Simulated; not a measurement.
# Br4Be2, a composed functional: a self-consistent calculation at fixed positions

Program: an electronic-structure code (development build), plane waves with its own PAW datasets. The cell is strained, with displaced atoms. It was generated, and needn't be a real material.

## Input

Lengths are in Å, energies in eV and positions fractional. Keys for the starting density, mixing and convergence are left out.

```yaml
crystal:
  lattice:
    - [-0.116979, -0.032374, 5.650941]
    - [5.714555, 0.065941, -0.117528]
    - [2.977369, 5.282672, -2.91462]
  atoms:
    - { symbol: Br, position: [0.196278, 0.091936, 0.266188] }
    - { symbol: Br, position: [0.903751, 0.851728, 0.835932] }
    - { symbol: Br, position: [0.435783, 0.278648, 0.808927] }
    - { symbol: Br, position: [0.566204, 0.617983, 0.242099] }
    - { symbol: Be, position: [0.246363, 0.057289, 0.944566] }
    - { symbol: Be, position: [0.752759, 0.951759, 0.009192] }
kpoints:
  mp_grid: { grid: [2, 2, 2], shift: [0, 0, 0] }
magnetization:
  spin_polarized: false
scf:
  occupations: { method: gaussian, width: 0.0456 }
hamiltonian:
  pseudopotentials: { kind: paw }
  xc: { preset: r2scan0, exx: 0.054 }
basis:
  ecutwfc: 500
```

## Result

The hybrid ran on the mesh above. Its free energy and density were then corrected to a 4×4×4 mesh, by adding the change that an r2SCAN run showed between the two meshes.

- Free energy: -11362.5898 eV per cell, -1893.7650 eV per atom (its zero depends on the PAW datasets)
- Valence electrons: 32
- k-points at the start of the run: 8
- Spin: not polarised

Electrons near each atom are the smooth valence density's integral over a sphere (radii in Å: Br 1.40, Be 1.31). The spheres may overlap, only waves up to 11 Å⁻¹ are summed, and the values aren't ionic charges.

| Atom | Electrons |
|---|---|
| Br 1 | 6.08 |
| Br 2 | 6.25 |
| Br 3 | 6.38 |
| Br 4 | 6.11 |
| Be 5 | 2.38 |
| Be 6 | 2.12 |

Long-wave Fourier components of the smooth valence density, as its integral over the cell times exp(-iG·r), in electrons:

| h k l | d, Å | Re | Im |
|---|---|---|---|
| 0 0 1 | 5.232 | 6.58 | -1.04 |
| 0 1 1 | 5.061 | 4.63 | 2.29 |
| 1 0 -1 | 4.992 | 3.05 | -0.85 |
| 0 1 0 | 4.965 | 4.77 | -0.27 |
| 1 0 0 | 4.947 | -3.43 | -1.87 |
| 1 -1 -1 | 4.100 | -0.19 | 0.11 |
| 1 1 0 | 3.935 | -0.65 | 0.24 |
| 1 -1 -2 | 3.266 | -11.8 | -0.76 |
| 1 -1 0 | 3.190 | 10.6 | -4.58 |
| 1 1 1 | 3.158 | -11.7 | 1.78 |
| 1 1 -1 | 3.132 | 10.8 | 4.01 |
| 0 1 2 | 3.007 | 0.50 | 2.86 |
| 1 0 -2 | 2.982 | 2.19 | 0.88 |
| 1 0 1 | 2.953 | -1.68 | 1.82 |

This state isn't known to be the ground state.
